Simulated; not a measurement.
# VRb2Cl6, PBE +U: a self-consistent calculation at fixed positions

Program: an electronic-structure code (development build), plane waves with its own PAW datasets. The cell is a known structure type with other elements put in, at an estimated volume. It was generated, and needn't be a real material.

## Input

Lengths are in Å, energies in eV and positions fractional. Keys for the starting density, mixing and convergence are left out.

```yaml
crystal:
  lattice:
    - [0.0, 4.97152374, 4.97152374]
    - [4.97152374, 0.0, 4.97152374]
    - [4.97152374, 4.97152374, 0.0]
  atoms:
    - { symbol: V, position: [0.0, 0.0, 0.0] }
    - { symbol: Rb, position: [0.25, 0.25, 0.25] }
    - { symbol: Rb, position: [0.75, 0.75, 0.75] }
    - { symbol: Cl, position: [0.76, 0.24, 0.24] }
    - { symbol: Cl, position: [0.24, 0.76, 0.24] }
    - { symbol: Cl, position: [0.24, 0.76, 0.76] }
    - { symbol: Cl, position: [0.76, 0.24, 0.76] }
    - { symbol: Cl, position: [0.24, 0.24, 0.76] }
    - { symbol: Cl, position: [0.76, 0.76, 0.24] }
kpoints:
  mp_grid: { grid: [3, 3, 3], shift: [0.0, 0.0, 0.0] }
magnetization:
  spin_polarized: true
scf:
  occupations: { method: gaussian, width: 0.0221 }
hamiltonian:
  pseudopotentials: { kind: paw }
  xc: pbe
  hubbard:
    projectors: all-electron-ortho-atomic
    sites: [{ species: V, l: d, u_eff: 2.82 }]
    double_counting: amf
basis:
  ecutwfc: 420
```

## Result

- Free energy: -15938.7001 eV per cell, -1770.9667 eV per atom (its zero depends on the PAW datasets)
- Energy extrapolated to zero smearing: -15938.7001 eV per cell
- Valence electrons: 73
- k-points at the start of the run: 14 (the crystal's symmetry wasn't imposed)
- Spin: collinear
- Total spin moment of the cell: about 1.0 μB

Electrons near each atom are the smooth valence density's integral over a sphere (radii in Å: V 1.40, Rb 1.40, Cl 1.28). The spheres may overlap, only waves up to 11 Å⁻¹ are summed, and the values aren't ionic charges. The spin moments are the program's own, from other spheres that don't overlap.

| Atom | Electrons | Spin moment, μB |
|---|---|---|
| V 1 | 12.04 | 0.76 |
| Rb 2 | 7.44 | 0.00 |
| Rb 3 | 7.44 | 0.00 |
| Cl 4 | 6.19 | 0.01 |
| Cl 5 | 6.20 | 0.02 |
| Cl 6 | 6.19 | 0.01 |
| Cl 7 | 6.20 | 0.02 |
| Cl 8 | 6.19 | 0.01 |
| Cl 9 | 6.19 | 0.01 |

Eigenvalues of the Hubbard occupation matrices (spin up; spin down):

- V 1 3d: 0.16 0.17 0.38 0.41 0.99; 0.11 0.17 0.18 0.40 0.41

Long-wave Fourier components of the smooth valence density, as its integral over the cell times exp(-iG·r), in electrons:

| h k l | d, Å | Re | Im |
|---|---|---|---|
| 0 0 1 | 5.741 | 13.3 | 0.00 |
| 0 1 0 | 5.741 | 13.3 | 0.00 |
| 1 0 0 | 5.741 | 13.3 | 0.00 |
| 1 1 1 | 5.741 | 13.3 | 0.00 |
| 0 1 1 | 4.971 | 8.72 | 0.00 |
| 1 0 1 | 4.971 | 8.63 | 0.00 |
| 1 1 0 | 4.971 | 8.72 | 0.00 |
| 0 1 -1 | 3.515 | 10.5 | 0.00 |
| 1 0 -1 | 3.515 | 10.4 | 0.00 |
| 1 1 2 | 3.515 | 10.5 | 0.00 |
| 1 -1 0 | 3.515 | 10.5 | 0.00 |
| 1 2 1 | 3.515 | 10.6 | 0.00 |
| 2 1 1 | 3.515 | 10.5 | 0.00 |
| 0 1 2 | 2.998 | 7.67 | 0.00 |

This state isn't known to be the ground state.
